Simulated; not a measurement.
# Te8Mo4, a composed functional: a self-consistent calculation at fixed positions

Program: an electronic-structure code (development build), plane waves with its own PAW datasets. The cell matches entry 2310356 of the Crystallography Open Database, at 0.966 times its volume per atom.

## Input

Lengths are in Å, energies in eV and positions fractional. Keys for the starting density, mixing and convergence are left out.

```yaml
crystal:
  lattice:
    - [6.25825559, 0.0, 0.0]
    - [0.0, 3.42968225, 0.0]
    - [-0.93605905, 0.0, 13.67089734]
  atoms:
    - { symbol: Te, position: [0.5568, 0.75, 0.3516] }
    - { symbol: Te, position: [0.4432, 0.25, 0.6484] }
    - { symbol: Te, position: [0.5888, 0.25, 0.1045] }
    - { symbol: Te, position: [0.4112, 0.75, 0.8955] }
    - { symbol: Te, position: [0.097, 0.75, 0.1486] }
    - { symbol: Te, position: [0.903, 0.25, 0.8514] }
    - { symbol: Mo, position: [0.3181, 0.75, 0.5066] }
    - { symbol: Mo, position: [0.6819, 0.25, 0.4934] }
    - { symbol: Te, position: [0.0563, 0.25, 0.3955] }
    - { symbol: Te, position: [0.9437, 0.75, 0.6045] }
    - { symbol: Mo, position: [0.1833, 0.25, 0.0074] }
    - { symbol: Mo, position: [0.8167, 0.75, 0.9926] }
kpoints:
  mp_grid: { grid: [3, 5, 2], shift: [0.0, 0.5, 0.0] }
magnetization:
  spin_polarized: false
scf:
  occupations: { method: fermi_dirac }
  lower_state_search: "off"
hamiltonian:
  pseudopotentials: { kind: paw }
  xc: { exchange: { pbe: 0.36, b88: 0.64 }, correlation: lyp }
basis:
  ecutwfc: 420
```

## Result

- Free energy: -75771.1538 eV per cell, -6314.2628 eV per atom (its zero depends on the PAW datasets)
- Energy extrapolated to zero smearing: -75771.0787 eV per cell
- Valence electrons: 184
- k-points at the start of the run: 12
- Spin: not polarised

Electrons near each atom are the smooth valence density's integral over a sphere (radii in Å: Te 1.40, Mo 1.40). The spheres may overlap, only waves up to 11 Å⁻¹ are summed, and the values aren't ionic charges.

| Atom | Electrons |
|---|---|
| Te 1 | 14.29 |
| Te 2 | 14.29 |
| Te 3 | 14.24 |
| Te 4 | 14.24 |
| Te 5 | 14.29 |
| Te 6 | 14.29 |
| Mo 7 | 12.83 |
| Mo 8 | 12.83 |
| Te 9 | 14.24 |
| Te 10 | 14.24 |
| Mo 11 | 12.83 |
| Mo 12 | 12.83 |

Long-wave Fourier components of the smooth valence density, as its integral over the cell times exp(-iG·r), in electrons:

| h k l | d, Å | Re | Im |
|---|---|---|---|
| 0 0 1 | 13.671 | -0.04 | 0.00 |
| 0 0 2 | 6.835 | 47.0 | 0.00 |
| 1 0 0 | 6.244 | -0.94 | 0.00 |
| 1 0 -1 | 5.832 | 11.3 | 0.00 |
| 1 0 1 | 5.538 | 7.23 | 0.00 |
| 1 0 -2 | 4.775 | 5.52 | 0.00 |
| 0 0 3 | 4.557 | -0.08 | 0.00 |
| 1 0 2 | 4.461 | -3.04 | 0.00 |
| 1 0 -3 | 3.807 | -7.80 | 0.00 |
| 1 0 3 | 3.567 | -4.03 | 0.00 |
| 0 0 4 | 3.418 | -36.5 | 0.00 |
| 0 1 1 | 3.327 | 6.33 | 0.00 |
| 0 1 -1 | 3.327 | -6.33 | 0.00 |
| 2 0 0 | 3.122 | 23.4 | 0.00 |

This state isn't known to be the ground state.
